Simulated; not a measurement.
# SnPNb4As4, r2SCAN: a self-consistent calculation at fixed positions

Program: an electronic-structure code (development build), plane waves with its own PAW datasets. The cell is a stack of two films. It was generated, and needn't be a real material.

## Input

Lengths are in Å, energies in eV and positions fractional. Keys for the starting density, mixing and convergence are left out.

```yaml
crystal:
  lattice:
    - [3.829397, 0.005183, 0.007682]
    - [1.919335, 3.434759, 0.004917]
    - [0.033446, 0.005235, 16.649675]
  atoms:
    - { symbol: Sn, position: [0.053951, 0.735955, 0.056712], spin: 0.0 }
    - { symbol: P, position: [0.413117, 0.133891, 0.137787], spin: 0.0 }
    - { symbol: Nb, position: [0.228834, 0.951135, 0.258491], spin: 1.0 }
    - { symbol: Nb, position: [0.583904, 0.323694, 0.4577], spin: -1.0 }
    - { symbol: Nb, position: [0.871761, 0.680254, 0.654406], spin: 1.0 }
    - { symbol: Nb, position: [0.204238, 0.01827, 0.862121], spin: -1.0 }
    - { symbol: As, position: [0.578496, 0.287997, 0.310526], spin: 0.0 }
    - { symbol: As, position: [0.851879, 0.690524, 0.504011], spin: 0.0 }
    - { symbol: As, position: [0.223708, 0.994005, 0.716842], spin: 0.0 }
    - { symbol: As, position: [0.563116, 0.328357, 0.906565], spin: 0.0 }
kpoints:
  mp_grid: { grid: [5, 5, 1], shift: [0.0, 0.5, 0.0] }
magnetization:
  spin_polarized: true
scf:
  occupations: { method: fermi_dirac }
hamiltonian:
  pseudopotentials: { kind: paw }
  xc: r2scan
basis:
  ecutwfc: 500
```

## Result

- Free energy: -44507.6276 eV per cell, -4450.7628 eV per atom (its zero depends on the PAW datasets)
- Energy extrapolated to zero smearing: -44507.5112 eV per cell
- Valence electrons: 131
- k-points at the start of the run: 13
- Spin: collinear
- Total spin moment of the cell: about -2.2 μB

Electrons near each atom are the smooth valence density's integral over a sphere (radii in Å: Sn 1.40, P 1.39, Nb 1.40, As 1.40). The spheres may overlap, only waves up to 11 Å⁻¹ are summed, and the values aren't ionic charges. The spin moments are the program's own, from other spheres that don't overlap.

| Atom | Electrons | Spin moment, μB |
|---|---|---|
| Sn 1 | 12.24 | 0.00 |
| P 2 | 4.73 | -0.01 |
| Nb 3 | 11.59 | 0.20 |
| Nb 4 | 11.64 | -0.51 |
| Nb 5 | 11.39 | -0.62 |
| Nb 6 | 11.68 | -0.42 |
| As 7 | 14.77 | -0.01 |
| As 8 | 14.84 | 0.02 |
| As 9 | 14.65 | 0.04 |
| As 10 | 14.70 | 0.03 |

Long-wave Fourier components of the smooth valence density, as its integral over the cell times exp(-iG·r), in electrons:

| h k l | d, Å | Re | Im |
|---|---|---|---|
| 0 0 1 | 16.650 | -6.92 | 4.97 |
| 0 0 2 | 8.325 | -2.31 | 11.5 |
| 0 0 3 | 5.550 | 1.99 | 7.29 |
| 0 0 4 | 4.162 | 8.88 | 4.23 |
| 0 1 0 | 3.432 | 8.35 | -0.99 |
| 0 1 1 | 3.362 | 0.44 | 0.91 |
| 0 1 -1 | 3.361 | 16.1 | -11.0 |
| 1 1 0 | 3.348 | 11.1 | 8.55 |
| 1 0 0 | 3.340 | -3.00 | -2.24 |
| 0 0 5 | 3.330 | -51.2 | -23.0 |
| 1 1 1 | 3.285 | 28.6 | -8.21 |
| 1 1 -1 | 3.280 | -1.72 | 9.56 |
| 1 0 1 | 3.277 | 5.03 | -8.96 |
| 1 0 -1 | 3.273 | -5.59 | -29.3 |

This state isn't known to be the ground state.
